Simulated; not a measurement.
# CeIn2Dy2, r2SCAN: a self-consistent calculation at fixed positions

Program: an electronic-structure code (development build), plane waves with its own PAW datasets. The cell is a crystal's, with a point defect. It was generated, and needn't be a real material.

## Input

Lengths are in Å, energies in eV and positions fractional. Keys for the starting density, mixing and convergence are left out.

```yaml
crystal:
  lattice:
    - [4.620481, 0.002553, -0.000641]
    - [0.002553, 4.618878, 0.000356]
    - [-0.001208, 0.000671, 8.715141]
  atoms:
    - { symbol: Ce, position: [0.786571, 0.250509, 0.030376] }
    - { symbol: In, position: [0.302272, 0.197069, 0.242217] }
    - { symbol: In, position: [0.745438, 0.746001, 0.752252] }
    - { symbol: Dy, position: [0.208614, 0.226834, 0.653232] }
    - { symbol: Dy, position: [0.751637, 0.710338, 0.346112] }
kpoints:
  mp_grid: { grid: [4, 4, 2], shift: [0.5, 0.5, 0.0] }
magnetization:
  spin_polarized: false
scf:
  occupations: { method: fermi_dirac }
  lower_state_search: standard
hamiltonian:
  pseudopotentials: { kind: paw }
  xc: r2scan
basis:
  ecutwfc: 500
```

## Result

- Free energy: -39040.3956 eV per cell, -7808.0791 eV per atom (its zero depends on the PAW datasets)
- Energy extrapolated to zero smearing: -39039.9354 eV per cell
- Valence electrons: 78
- k-points at the start of the run: 16
- Spin: not polarised

Electrons near each atom are the smooth valence density's integral over a sphere (radii in Å: Ce 1.40, In 1.40, Dy 1.40). The spheres may overlap, only waves up to 11 Å⁻¹ are summed, and the values aren't ionic charges.

| Atom | Electrons |
|---|---|
| Ce 1 | 9.32 |
| In 2 | 11.63 |
| In 3 | 11.49 |
| Dy 4 | 17.69 |
| Dy 5 | 17.72 |

Long-wave Fourier components of the smooth valence density, as its integral over the cell times exp(-iG·r), in electrons:

| h k l | d, Å | Re | Im |
|---|---|---|---|
| 0 0 1 | 8.715 | -10.1 | -2.06 |
| 1 0 0 | 4.620 | 2.38 | 8.56 |
| 0 1 0 | 4.619 | 1.48 | -7.42 |
| 0 0 2 | 4.358 | -24.0 | -3.48 |
| 1 0 -1 | 4.083 | -7.93 | 0.27 |
| 1 0 1 | 4.082 | 6.03 | 11.5 |
| 0 1 1 | 4.081 | 5.28 | -5.19 |
| 0 1 -1 | 4.081 | -3.34 | -8.17 |
| 1 1 0 | 3.268 | -36.2 | -10.0 |
| 1 -1 0 | 3.265 | 35.4 | -5.69 |
| 1 0 -2 | 3.171 | 26.0 | 6.77 |
| 0 1 2 | 3.170 | -28.8 | -9.90 |
| 1 0 2 | 3.170 | -20.8 | 0.47 |
| 0 1 -2 | 3.169 | 25.0 | 0.20 |

This state isn't known to be the ground state.
